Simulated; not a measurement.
# Pb2Cd2Br2S4, a composed functional: a self-consistent calculation at fixed positions

Program: an electronic-structure code (development build), plane waves with its own PAW datasets. The cell is a known structure type with other elements put in, then strained and with its atoms displaced. It was generated, and needn't be a real material.

## Input

Lengths are in Å, energies in eV and positions fractional. Keys for the starting density, mixing and convergence are left out.

```yaml
crystal:
  lattice:
    - [0.063265, 4.009707, 0.094969]
    - [6.489241, -1.900743, -0.193783]
    - [0.407096, -0.230345, -9.968744]
  atoms:
    - { symbol: Pb, position: [0.245627, 0.587466, 0.326348] }
    - { symbol: Pb, position: [0.673128, 0.462587, 0.689518] }
    - { symbol: Cd, position: [0.006066, 0.017446, 0.99968] }
    - { symbol: Cd, position: [0.042157, 0.975128, 0.506826] }
    - { symbol: Br, position: [0.305597, 0.701063, 0.935693] }
    - { symbol: Br, position: [0.628865, 0.284269, 0.058878] }
    - { symbol: S, position: [0.260564, 0.654004, 0.515788] }
    - { symbol: S, position: [0.622928, 0.245684, 0.437841] }
    - { symbol: S, position: [0.813964, 0.828624, 0.264251] }
    - { symbol: S, position: [0.135679, 0.181206, 0.751759] }
kpoints:
  mp_grid: { grid: [4, 2, 1], shift: [0, 0, 0] }
magnetization:
  spin_polarized: false
scf:
  occupations: { method: fermi_dirac, width: 0.0225 }
hamiltonian:
  pseudopotentials: { kind: paw }
  xc:
    exchange: pbe
    correlation: pbe
    exx: { coeff: 0.146, omega: 0.297 }
basis:
  ecutwfc: 420
```

## Result

The hybrid ran on the mesh above. Its free energy and density were then corrected to a 5×3×2 mesh, by adding the change that a PBE run showed between the two meshes.

- Free energy: -49507.6906 eV per cell, -4950.7691 eV per atom (its zero depends on the PAW datasets)
- Valence electrons: 106
- k-points at the start of the run: 6
- Spin: not polarised

Electrons near each atom are the smooth valence density's integral over a sphere (radii in Å: Pb 1.40, Cd 1.40, Br 1.40, S 1.32). The spheres may overlap, only waves up to 11 Å⁻¹ are summed, and the values aren't ionic charges.

| Atom | Electrons |
|---|---|
| Pb 1 | 12.45 |
| Pb 2 | 11.90 |
| Cd 3 | 18.53 |
| Cd 4 | 18.60 |
| Br 5 | 6.03 |
| Br 6 | 6.07 |
| S 7 | 5.96 |
| S 8 | 5.16 |
| S 9 | 5.28 |
| S 10 | 5.25 |

Long-wave Fourier components of the smooth valence density, as its integral over the cell times exp(-iG·r), in electrons:

| h k l | d, Å | Re | Im |
|---|---|---|---|
| 0 0 1 | 9.948 | -9.88 | 0.08 |
| 0 1 0 | 6.507 | 12.9 | 2.96 |
| 0 1 1 | 5.613 | 18.2 | -8.06 |
| 0 1 -1 | 5.292 | -1.42 | -4.68 |
| 0 0 2 | 4.974 | 25.9 | 3.48 |
| 0 1 2 | 4.080 | 26.9 | -1.10 |
| 1 0 0 | 3.865 | 22.9 | -7.06 |
| 0 1 -2 | 3.834 | 42.7 | 0.74 |
| 1 -1 0 | 3.791 | 22.5 | -6.21 |
| 1 0 -1 | 3.636 | 5.99 | 5.71 |
| 1 -1 -1 | 3.621 | -8.27 | -0.77 |
| 1 0 1 | 3.570 | -4.75 | 3.60 |
| 1 -1 1 | 3.469 | 13.1 | 12.8 |
| 0 0 3 | 3.316 | 14.8 | -2.42 |

This state isn't known to be the ground state.
